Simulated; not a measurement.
# Cd6As4, PBE: a self-consistent calculation at fixed positions

Program: an electronic-structure code (development build), plane waves with its own PAW datasets. The cell is a crystal's, with a point defect. It was generated, and needn't be a real material.

## Input

Lengths are in Å, energies in eV and positions fractional. Keys for the starting density, mixing and convergence are left out.

```yaml
crystal:
  lattice:
    - [6.435444, 0.026186, -0.009479]
    - [0.026186, 6.464411, -0.022822]
    - [-0.009479, -0.022822, 6.526446]
  atoms:
    - { symbol: Cd, position: [0.029475, 0.487004, 0.512331] }
    - { symbol: Cd, position: [0.043837, 0.545253, 0.941106] }
    - { symbol: Cd, position: [0.454219, 0.003227, 0.550234] }
    - { symbol: Cd, position: [0.029775, 0.020547, 0.493284] }
    - { symbol: Cd, position: [0.534562, 0.035069, 0.992073] }
    - { symbol: As, position: [0.499465, 0.486218, 0.933352] }
    - { symbol: As, position: [0.217687, 0.216038, 0.263875] }
    - { symbol: As, position: [0.286121, 0.771748, 0.792123] }
    - { symbol: As, position: [0.717661, 0.758183, 0.20683] }
    - { symbol: Cd, position: [0.810404, 0.221803, 0.753384] }
kpoints:
  mp_grid: { grid: [3, 3, 3], shift: [0.5, 0.0, 0.0] }
magnetization:
  spin_polarized: false
scf:
  occupations: { method: fermi_dirac }
  lower_state_search: "off"
hamiltonian:
  pseudopotentials: { kind: paw }
  xc: pbe
basis:
  ecutwfc: 420
```

## Result

- Free energy: -68947.1305 eV per cell, -6894.7130 eV per atom (its zero depends on the PAW datasets)
- Energy extrapolated to zero smearing: -68947.0711 eV per cell
- Valence electrons: 180
- k-points at the start of the run: 14
- Spin: not polarised

Electrons near each atom are the smooth valence density's integral over a sphere (radii in Å: Cd 1.40, As 1.40). The spheres may overlap, only waves up to 11 Å⁻¹ are summed, and the values aren't ionic charges.

| Atom | Electrons |
|---|---|
| Cd 1 | 18.71 |
| Cd 2 | 18.82 |
| Cd 3 | 18.81 |
| Cd 4 | 18.97 |
| Cd 5 | 18.83 |
| As 6 | 13.84 |
| As 7 | 14.09 |
| As 8 | 14.30 |
| As 9 | 13.80 |
| Cd 10 | 18.89 |

Long-wave Fourier components of the smooth valence density, as its integral over the cell times exp(-iG·r), in electrons:

| h k l | d, Å | Re | Im |
|---|---|---|---|
| 0 0 1 | 6.526 | 0.40 | 23.8 |
| 0 1 0 | 6.464 | 13.4 | -8.31 |
| 1 0 0 | 6.435 | 8.05 | -9.28 |
| 0 1 -1 | 4.609 | -28.4 | 16.3 |
| 1 0 -1 | 4.589 | -30.2 | 12.4 |
| 1 1 0 | 4.579 | -29.1 | -5.56 |
| 0 1 1 | 4.577 | -21.7 | 5.37 |
| 1 0 1 | 4.576 | -32.5 | 10.4 |
| 1 -1 0 | 4.542 | -37.7 | 10.0 |
| 1 1 -1 | 3.761 | 2.16 | -18.5 |
| 1 1 1 | 3.736 | -1.92 | 60.0 |
| 1 -1 1 | 3.733 | -12.0 | -52.5 |
| 1 -1 -1 | 3.723 | -2.25 | 55.1 |
| 0 0 2 | 3.263 | 28.3 | 11.7 |

This state isn't known to be the ground state.
